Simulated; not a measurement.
# Sc4Sb4Ag4, a composed functional: a self-consistent calculation at fixed positions

Program: an electronic-structure code (development build), plane waves with its own PAW datasets. The cell is a known structure type with other elements put in, then strained and with its atoms displaced. It was generated, and needn't be a real material.

## Input

Lengths are in Å, energies in eV and positions fractional. Keys for the starting density, mixing and convergence are left out.

```yaml
crystal:
  lattice:
    - [7.248634, 0.010983, 0.007391]
    - [0.006575, 4.348241, -0.002925]
    - [0.008072, -0.005337, 7.917759]
  atoms:
    - { symbol: Sc, position: [0.020768, 0.258855, 0.698528] }
    - { symbol: Sc, position: [0.487263, 0.775822, 0.201325] }
    - { symbol: Sc, position: [0.507432, 0.230839, 0.807648] }
    - { symbol: Sc, position: [0.982238, 0.746999, 0.296485] }
    - { symbol: Sb, position: [0.25316, 0.274624, 0.382182] }
    - { symbol: Sb, position: [0.233327, 0.760775, 0.88684] }
    - { symbol: Sb, position: [0.757752, 0.275292, 0.119569] }
    - { symbol: Sb, position: [0.747506, 0.770787, 0.598951] }
    - { symbol: Ag, position: [0.150262, 0.273829, 0.051243] }
    - { symbol: Ag, position: [0.364789, 0.747428, 0.563152] }
    - { symbol: Ag, position: [0.641361, 0.249067, 0.432779] }
    - { symbol: Ag, position: [0.863622, 0.74542, 0.927462] }
kpoints:
  mp_grid: { grid: [3, 4, 3], shift: [0.5, 0.0, 0.0] }
magnetization:
  spin_polarized: false
scf:
  occupations: { method: fermi_dirac }
  lower_state_search: "off"
hamiltonian:
  pseudopotentials: { kind: paw }
  xc: { exchange: r2scan, correlation: pbe }
basis:
  ecutwfc: 500
```

## Result

- Free energy: -64976.7473 eV per cell, -5414.7289 eV per atom (its zero depends on the PAW datasets)
- Energy extrapolated to zero smearing: -64976.6350 eV per cell
- Valence electrons: 180
- k-points at the start of the run: 19
- Spin: not polarised

Electrons near each atom are the smooth valence density's integral over a sphere (radii in Å: Sc 1.40, Sb 1.40, Ag 1.40). The spheres may overlap, only waves up to 11 Å⁻¹ are summed, and the values aren't ionic charges.

| Atom | Electrons |
|---|---|
| Sc 1 | 9.44 |
| Sc 2 | 9.43 |
| Sc 3 | 9.40 |
| Sc 4 | 9.45 |
| Sb 5 | 13.35 |
| Sb 6 | 13.42 |
| Sb 7 | 13.36 |
| Sb 8 | 13.37 |
| Ag 9 | 18.34 |
| Ag 10 | 18.27 |
| Ag 11 | 18.34 |
| Ag 12 | 18.28 |

Long-wave Fourier components of the smooth valence density, as its integral over the cell times exp(-iG·r), in electrons:

| h k l | d, Å | Re | Im |
|---|---|---|---|
| 0 0 1 | 7.918 | -0.15 | -0.17 |
| 1 0 0 | 7.249 | 0.61 | -0.96 |
| 1 0 1 | 5.352 | 31.2 | -0.63 |
| 1 0 -1 | 5.341 | 26.7 | -5.21 |
| 0 1 0 | 4.348 | -2.52 | 0.30 |
| 0 0 2 | 3.959 | 23.5 | 4.08 |
| 0 1 -1 | 3.813 | 19.5 | -4.74 |
| 0 1 1 | 3.809 | -23.5 | 1.97 |
| 1 1 0 | 3.734 | -5.43 | 3.64 |
| 1 -1 0 | 3.724 | -2.77 | 0.91 |
| 2 0 0 | 3.624 | -23.6 | -0.05 |
| 1 0 2 | 3.477 | 6.57 | 0.92 |
| 1 0 -2 | 3.471 | -7.46 | -2.73 |
| 1 1 -1 | 3.377 | -10.6 | -0.03 |

This state isn't known to be the ground state.
